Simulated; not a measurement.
# ZrCd, ωPBEh: a self-consistent calculation at fixed positions

Program: an electronic-structure code (development build), plane waves with its own PAW datasets. The cell is a known structure type with other elements put in, then strained and with its atoms displaced. It was generated, and needn't be a real material.

## Input

Lengths are in Å, energies in eV and positions fractional. Keys for the starting density, mixing and convergence are left out.

```yaml
crystal:
  lattice:
    - [0.03211, 2.858663, 2.778489]
    - [2.933943, -0.043535, 2.854134]
    - [2.858194, 2.858559, 0.032214]
  atoms:
    - { symbol: Zr, position: [0.945954, 0.071458, 0.012169] }
    - { symbol: Cd, position: [0.504953, 0.549717, 0.465585] }
kpoints:
  mp_grid: { grid: [3, 3, 3], shift: [0, 0, 0] }
magnetization:
  spin_polarized: false
scf:
  occupations: { method: gaussian, width: 0.1445 }
hamiltonian:
  pseudopotentials: { kind: paw }
  xc: wpbeh
basis:
  ecutwfc: 420
```

## Result

The hybrid ran on the mesh above. Its free energy and density were then corrected to a 6×5×6 mesh, by adding the change that a PBE run showed between the two meshes.

- Free energy: -12438.9882 eV per cell, -6219.4941 eV per atom (its zero depends on the PAW datasets)
- Valence electrons: 32
- k-points at the start of the run: 14
- Spin: not polarised

Electrons near each atom are the smooth valence density's integral over a sphere (radii in Å: Zr 1.40, Cd 1.40). The spheres may overlap, only waves up to 11 Å⁻¹ are summed, and the values aren't ionic charges.

| Atom | Electrons |
|---|---|
| Zr 1 | 9.87 |
| Cd 2 | 19.08 |

Long-wave Fourier components of the smooth valence density, as its integral over the cell times exp(-iG·r), in electrons:

| h k l | d, Å | Re | Im |
|---|---|---|---|
| 0 1 0 | 3.369 | -7.81 | 1.57 |
| 1 1 1 | 3.302 | -7.84 | 0.62 |
| 0 0 1 | 3.252 | -7.53 | -3.54 |
| 1 0 0 | 3.251 | -8.19 | 2.57 |
| 1 0 1 | 2.880 | 18.1 | 3.81 |
| 0 1 1 | 2.878 | 17.7 | -3.96 |
| 1 1 0 | 2.799 | 17.2 | -4.89 |
| 1 -1 0 | 2.051 | 11.5 | 5.02 |
| 1 2 1 | 2.045 | 11.3 | -6.01 |
| 0 1 -1 | 2.022 | 11.1 | -5.90 |
| 1 1 2 | 2.021 | 12.4 | -0.02 |
| 2 1 1 | 1.992 | 12.2 | -0.95 |
| 1 0 -1 | 1.970 | 11.6 | -0.94 |
| 0 2 1 | 1.759 | -5.70 | 1.07 |

This state isn't known to be the ground state.
